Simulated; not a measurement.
# Si2Al2La, PBE0: a self-consistent calculation at fixed positions

Program: an electronic-structure code (development build), plane waves with its own PAW datasets. The cell is a known structure type with other elements put in, at an estimated volume. It was generated, and needn't be a real material.

## Input

Lengths are in Å, energies in eV and positions fractional. Keys for the starting density, mixing and convergence are left out.

```yaml
crystal:
  lattice:
    - [2.140716, 3.707828, 0.0]
    - [-2.140716, 3.707828, 0.0]
    - [0.0, 0.0, 6.987592]
  atoms:
    - { symbol: Si, position: [0.3333, 0.3334, 0.27192] }
    - { symbol: Si, position: [0.6667, 0.6666, 0.72808] }
    - { symbol: Al, position: [0.3333, 0.3334, 0.6387] }
    - { symbol: Al, position: [0.6667, 0.6666, 0.3613] }
    - { symbol: La, position: [0.0, 0.0, 0.0] }
kpoints:
  mp_grid: { grid: [3, 3, 2], shift: [0, 0, 0] }
magnetization:
  spin_polarized: false
scf:
  occupations: { method: cold, width: 0.0196 }
hamiltonian:
  pseudopotentials: { kind: paw }
  xc: pbe0
basis:
  ecutwfc: 420
```

## Result

The hybrid ran on the mesh above. Its free energy and density were then corrected to a 5×5×3 mesh, by adding the change that a PBE run showed between the two meshes.

- Free energy: -8604.6969 eV per cell, -1720.9394 eV per atom (its zero depends on the PAW datasets)
- Valence electrons: 25
- k-points at the start of the run: 8
- Spin: not polarised

Electrons near each atom are the smooth valence density's integral over a sphere (radii in Å: Si 1.40, Al 1.40, La 1.40). The spheres may overlap, only waves up to 11 Å⁻¹ are summed, and the values aren't ionic charges.

| Atom | Electrons |
|---|---|
| Si 1 | 3.46 |
| Si 2 | 3.46 |
| Al 3 | 2.09 |
| Al 4 | 2.09 |
| La 5 | 8.16 |

Long-wave Fourier components of the smooth valence density, as its integral over the cell times exp(-iG·r), in electrons:

| h k l | d, Å | Re | Im |
|---|---|---|---|
| 0 0 1 | 6.988 | 5.07 | 0.00 |
| 0 1 0 | 3.708 | 2.59 | 0.00 |
| 1 0 0 | 3.708 | 2.62 | 0.00 |
| 1 1 0 | 3.708 | 2.62 | 0.00 |
| 0 0 2 | 3.494 | 1.57 | 0.00 |
| 0 1 1 | 3.275 | 3.63 | 0.00 |
| 0 1 -1 | 3.275 | 6.70 | 0.00 |
| 1 0 1 | 3.275 | 3.63 | 0.00 |
| 1 0 -1 | 3.275 | 6.65 | 0.00 |
| 1 1 1 | 3.275 | 6.65 | 0.00 |
| 1 1 -1 | 3.275 | 3.63 | 0.00 |
| 0 1 2 | 2.543 | 3.46 | 0.00 |
| 0 1 -2 | 2.543 | 3.41 | 0.00 |
| 1 0 2 | 2.543 | 3.48 | 0.00 |

This state isn't known to be the ground state.
